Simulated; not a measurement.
# Cm, a composed functional: a self-consistent calculation at fixed positions

Program: an electronic-structure code (development build), plane waves with its own PAW datasets. The system is an isolated atom, molecule or cluster in a periodic box.

## Input

Lengths are in Å, energies in eV and positions fractional. Keys for the starting density, mixing and convergence are left out.

```yaml
crystal:
  lattice:
    - [10.925875, 0.0, 0.0]
    - [0.0, 10.925875, 0.0]
    - [0.0, 0.0, 10.925875]
  atoms:
    - { symbol: Cm, position: [0.5, 0.5, 0.5], spin: 6.0 }
kpoints:
  mp_grid: { grid: [1, 1, 1], shift: [0, 0, 0] }
magnetization:
  spin_polarized: true
scf:
  occupations: { method: fermi_dirac }
hamiltonian:
  pseudopotentials: { kind: paw }
  xc: { exchange: pbesol, correlation: pbesol, exx: { coeff: 0.16 } }
basis:
  ecutwfc: 420
```

## Result

- Free energy: -16021.1606 eV per cell, -16021.1606 eV per atom (its zero depends on the PAW datasets)
- Valence electrons: 18
- k-points at the start of the run: 1
- Spin: collinear
- Total spin moment of the cell: about 6.0 μB

Electrons near each atom are the smooth valence density's integral over a sphere (radii in Å: Cm 1.40). The spheres may overlap, only waves up to 11 Å⁻¹ are summed, and the values aren't ionic charges. The spin moments are the program's own, from other spheres that don't overlap.

| Atom | Electrons | Spin moment, μB |
|---|---|---|
| Cm 1 | 15.46 | 6.00 |

Long-wave Fourier components of the smooth valence density, as its integral over the cell times exp(-iG·r), in electrons:

| h k l | d, Å | Re | Im |
|---|---|---|---|
| 0 0 1 | 10.926 | -16.9 | 0.00 |
| 0 1 0 | 10.926 | -16.9 | 0.00 |
| 1 0 0 | 10.926 | -16.9 | 0.00 |
| 0 1 1 | 7.726 | 15.9 | 0.00 |
| 0 1 -1 | 7.726 | 15.9 | 0.00 |
| 1 0 1 | 7.726 | 15.9 | 0.00 |
| 1 0 -1 | 7.726 | 15.9 | 0.00 |
| 1 1 0 | 7.726 | 15.9 | 0.00 |
| 1 -1 0 | 7.726 | 15.9 | 0.00 |
| 1 1 1 | 6.308 | -15.1 | 0.00 |
| 1 1 -1 | 6.308 | -15.1 | 0.00 |
| 1 -1 1 | 6.308 | -15.1 | 0.00 |
| 1 -1 -1 | 6.308 | -15.1 | 0.00 |
| 0 0 2 | 5.463 | 14.4 | 0.00 |

This state isn't known to be the ground state.
